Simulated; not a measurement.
# Rh2O4, revPBE: a self-consistent calculation at fixed positions

Program: an electronic-structure code (development build), plane waves with its own PAW datasets. The cell is a known structure type with other elements put in, at an estimated volume. It was generated, and needn't be a real material.

## Input

Lengths are in Å, energies in eV and positions fractional. Keys for the starting density, mixing and convergence are left out.

```yaml
crystal:
  lattice:
    - [4.40523, 0.0, 0.0]
    - [0.0, 4.40523, 0.0]
    - [0.0, 0.0, 3.088579]
  atoms:
    - { symbol: Rh, position: [0.0, 0.0, 0.0] }
    - { symbol: Rh, position: [0.5, 0.5, 0.5] }
    - { symbol: O, position: [0.3077, 0.3077, 0.0] }
    - { symbol: O, position: [0.1923, 0.8077, 0.5] }
    - { symbol: O, position: [0.6923, 0.6923, 0.0] }
    - { symbol: O, position: [0.8077, 0.1923, 0.5] }
kpoints:
  mp_grid: { grid: [4, 4, 6], shift: [0.0, 0.0, 0.5] }
magnetization:
  spin_polarized: false
scf:
  occupations: { method: cold, width: 0.2423 }
  lower_state_search: "off"
hamiltonian:
  pseudopotentials: { kind: paw }
  xc: revpbe
basis:
  ecutwfc: 420
```

## Result

- Free energy: -15085.7442 eV per cell, -2514.2907 eV per atom (its zero depends on the PAW datasets)
- Energy extrapolated to zero smearing: -15085.7435 eV per cell
- Valence electrons: 58
- k-points at the start of the run: 18
- Spin: not polarised

Electrons near each atom are the smooth valence density's integral over a sphere (radii in Å: Rh 1.40, O 0.95). The spheres may overlap, only waves up to 11 Å⁻¹ are summed, and the values aren't ionic charges.

| Atom | Electrons |
|---|---|
| Rh 1 | 17.20 |
| Rh 2 | 17.20 |
| O 3 | 5.76 |
| O 4 | 5.76 |
| O 5 | 5.76 |
| O 6 | 5.76 |

Long-wave Fourier components of the smooth valence density, as its integral over the cell times exp(-iG·r), in electrons:

| h k l | d, Å | Re | Im |
|---|---|---|---|
| 1 1 0 | 3.115 | 23.8 | 0.00 |
| 1 -1 0 | 3.115 | 23.8 | 0.00 |
| 0 1 1 | 2.529 | 12.5 | 0.00 |
| 0 1 -1 | 2.529 | 12.5 | 0.00 |
| 1 0 1 | 2.529 | 12.5 | 0.00 |
| 1 0 -1 | 2.529 | 12.5 | 0.00 |
| 0 2 0 | 2.203 | 5.24 | 0.00 |
| 2 0 0 | 2.203 | 5.24 | 0.00 |
| 1 1 1 | 2.193 | -11.7 | 0.00 |
| 1 1 -1 | 2.193 | -11.7 | 0.00 |
| 1 -1 1 | 2.193 | 11.7 | 0.00 |
| 1 -1 -1 | 2.193 | 11.7 | 0.00 |
| 1 2 0 | 1.970 | 7.34 | 0.00 |
| 1 -2 0 | 1.970 | -7.34 | 0.00 |

This state isn't known to be the ground state.
